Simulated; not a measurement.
# Bi2Zn2, r2SCAN: a self-consistent calculation at fixed positions

Program: an electronic-structure code (development build), plane waves with its own PAW datasets. The cell is strained, with displaced atoms. It was generated, and needn't be a real material.

## Input

Lengths are in Å, energies in eV and positions fractional. Keys for the starting density, mixing and convergence are left out.

```yaml
crystal:
  lattice:
    - [2.256448, 3.722381, 0.017362]
    - [-2.306173, 3.75109, 0.041398]
    - [-0.038748, 0.05469, 7.426324]
  atoms:
    - { symbol: Bi, position: [0.336267, 0.320036, 0.378633] }
    - { symbol: Bi, position: [0.656638, 0.686884, 0.894274] }
    - { symbol: Zn, position: [0.329611, 0.33352, 0.003052] }
    - { symbol: Zn, position: [0.713328, 0.615084, 0.509092] }
kpoints:
  mp_grid: { grid: [5, 5, 3], shift: [0.0, 0.0, 0.0] }
magnetization:
  spin_polarized: false
scf:
  occupations: { method: fermi_dirac }
  lower_state_search: "off"
hamiltonian:
  pseudopotentials: { kind: paw }
  xc: r2scan
basis:
  ecutwfc: 500
```

## Result

- Free energy: -31472.3690 eV per cell, -7868.0923 eV per atom (its zero depends on the PAW datasets)
- Energy extrapolated to zero smearing: -31472.3096 eV per cell
- Valence electrons: 54
- k-points at the start of the run: 38
- Spin: not polarised

Electrons near each atom are the smooth valence density's integral over a sphere (radii in Å: Bi 1.40, Zn 1.40). The spheres may overlap, only waves up to 11 Å⁻¹ are summed, and the values aren't ionic charges.

| Atom | Electrons |
|---|---|
| Bi 1 | 12.87 |
| Bi 2 | 12.88 |
| Zn 3 | 11.22 |
| Zn 4 | 11.16 |

Long-wave Fourier components of the smooth valence density, as its integral over the cell times exp(-iG·r), in electrons:

| h k l | d, Å | Re | Im |
|---|---|---|---|
| 0 0 1 | 7.425 | 0.88 | -0.56 |
| 0 1 0 | 3.916 | -20.0 | -1.77 |
| 1 0 0 | 3.872 | -17.3 | 0.67 |
| 1 1 0 | 3.736 | -20.0 | -0.24 |
| 0 0 2 | 3.713 | 21.3 | 17.5 |
| 0 1 1 | 3.488 | -9.10 | -1.05 |
| 0 1 -1 | 3.440 | 13.5 | -1.52 |
| 1 0 -1 | 3.434 | 7.73 | -5.28 |
| 1 0 1 | 3.432 | -13.4 | -5.08 |
| 1 1 1 | 3.358 | 9.45 | 4.60 |
| 1 1 -1 | 3.317 | -10.8 | 4.20 |
| 0 1 2 | 2.717 | -10.3 | -5.19 |
| 1 0 -2 | 2.681 | -7.52 | 8.72 |
| 1 0 2 | 2.679 | -5.73 | -5.11 |

This state isn't known to be the ground state.
